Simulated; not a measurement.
# Ru8F23, r2SCAN: a self-consistent calculation at fixed positions

Program: an electronic-structure code (development build), plane waves with its own PAW datasets. The cell is a crystal's, with a point defect. It was generated, and needn't be a real material.

## Input

Lengths are in Å, energies in eV and positions fractional. Keys for the starting density, mixing and convergence are left out.

```yaml
crystal:
  lattice:
    - [-3.183303, -7.139226, 4.044526]
    - [7.672965, -1.577849, -4.120151]
    - [3.157781, 1.673257, 4.151498]
  atoms:
    - { symbol: Ru, position: [0.012015, 0.006808, 0.000271] }
    - { symbol: Ru, position: [0.997486, 0.506905, 0.513901] }
    - { symbol: Ru, position: [0.503011, 0.010204, 0.503716] }
    - { symbol: Ru, position: [0.504718, 0.506282, 0.020951] }
    - { symbol: Ru, position: [0.249229, 0.242116, 0.496478] }
    - { symbol: Ru, position: [0.24173, 0.750748, 0.002436] }
    - { symbol: Ru, position: [0.751947, 0.251538, 0.012017] }
    - { symbol: Ru, position: [0.755143, 0.755761, 0.495958] }
    - { symbol: F, position: [0.187507, 0.453431, 0.497929] }
    - { symbol: F, position: [0.199626, 0.947854, 0.998285] }
    - { symbol: F, position: [0.695987, 0.445004, 0.008193] }
    - { symbol: F, position: [0.700026, 0.949237, 0.503112] }
    - { symbol: F, position: [0.053128, 0.133436, 0.691516] }
    - { symbol: F, position: [0.044109, 0.621974, 0.177469] }
    - { symbol: F, position: [0.552965, 0.119586, 0.168566] }
    - { symbol: F, position: [0.377004, 0.300777, 0.831659] }
    - { symbol: F, position: [0.377972, 0.803437, 0.324657] }
    - { symbol: F, position: [0.867054, 0.291529, 0.320865] }
    - { symbol: F, position: [0.864726, 0.798094, 0.807764] }
    - { symbol: F, position: [0.303241, 0.047391, 0.502878] }
    - { symbol: F, position: [0.305079, 0.553781, 0.992937] }
    - { symbol: F, position: [0.805299, 0.05634, 0.986765] }
    - { symbol: F, position: [0.805167, 0.545373, 0.503423] }
    - { symbol: F, position: [0.447657, 0.37351, 0.310463] }
    - { symbol: F, position: [0.453115, 0.873202, 0.830586] }
    - { symbol: F, position: [0.951852, 0.373668, 0.832214] }
    - { symbol: F, position: [0.948029, 0.876893, 0.323809] }
    - { symbol: F, position: [0.126758, 0.195763, 0.170776] }
    - { symbol: F, position: [0.122208, 0.705212, 0.670783] }
    - { symbol: F, position: [0.628239, 0.20284, 0.666852] }
    - { symbol: F, position: [0.619988, 0.693652, 0.168542] }
kpoints:
  mp_grid: { grid: [3, 3, 4], shift: [0.0, 0.5, 0.0] }
magnetization:
  spin_polarized: false
scf:
  occupations: { method: fermi_dirac }
  lower_state_search: "off"
hamiltonian:
  pseudopotentials: { kind: paw }
  xc: r2scan
basis:
  ecutwfc: 500
```

## Result

- Free energy: -65734.6982 eV per cell, -2120.4741 eV per atom (its zero depends on the PAW datasets)
- Energy extrapolated to zero smearing: -65734.2105 eV per cell
- Valence electrons: 289
- k-points at the start of the run: 19
- Spin: not polarised

Electrons near each atom are the smooth valence density's integral over a sphere (radii in Å: Ru 1.40, F 0.96). The spheres may overlap, only waves up to 11 Å⁻¹ are summed, and the values aren't ionic charges.

| Atom | Electrons |
|---|---|
| Ru 1 | 15.60 |
| Ru 2 | 15.68 |
| Ru 3 | 15.53 |
| Ru 4 | 15.78 |
| Ru 5 | 15.28 |
| Ru 6 | 15.41 |
| Ru 7 | 15.62 |
| Ru 8 | 15.46 |
| F 9 | 6.76 |
| F 10 | 6.82 |
| F 11 | 6.79 |
| F 12 | 6.77 |
| F 13 | 6.78 |
| F 14 | 6.76 |
| F 15 | 6.77 |
| F 16 | 6.74 |
| F 17 | 6.75 |
| F 18 | 6.78 |
| F 19 | 6.79 |
| F 20 | 6.80 |
| F 21 | 6.77 |
| F 22 | 6.76 |
| F 23 | 6.81 |
| F 24 | 6.79 |
| F 25 | 6.73 |
| F 26 | 6.76 |
| F 27 | 6.77 |
| F 28 | 6.81 |
| F 29 | 6.79 |
| F 30 | 6.78 |
| F 31 | 6.84 |

Long-wave Fourier components of the smooth valence density, as its integral over the cell times exp(-iG·r), in electrons:

| h k l | d, Å | Re | Im |
|---|---|---|---|
| 0 1 0 | 8.164 | 6.22 | -5.72 |
| 1 0 0 | 8.105 | 7.71 | -1.26 |
| 1 -1 0 | 7.285 | -7.00 | -5.59 |
| 0 0 1 | 5.437 | 4.37 | -7.21 |
| 1 1 0 | 4.902 | -2.56 | 4.31 |
| 1 0 -1 | 4.690 | -6.02 | -9.72 |
| 0 1 1 | 4.646 | -0.52 | 5.90 |
| 1 -1 -1 | 4.634 | 3.04 | 9.72 |
| 0 1 -1 | 4.413 | -6.24 | -4.98 |
| 1 -2 0 | 4.366 | 2.60 | 5.67 |
| 1 0 1 | 4.359 | -1.42 | 7.35 |
| 2 -1 0 | 4.339 | 3.65 | -1.00 |
| 1 -1 1 | 4.125 | 5.46 | -3.40 |
| 0 2 0 | 4.082 | -0.80 | 1.54 |

This state isn't known to be the ground state.
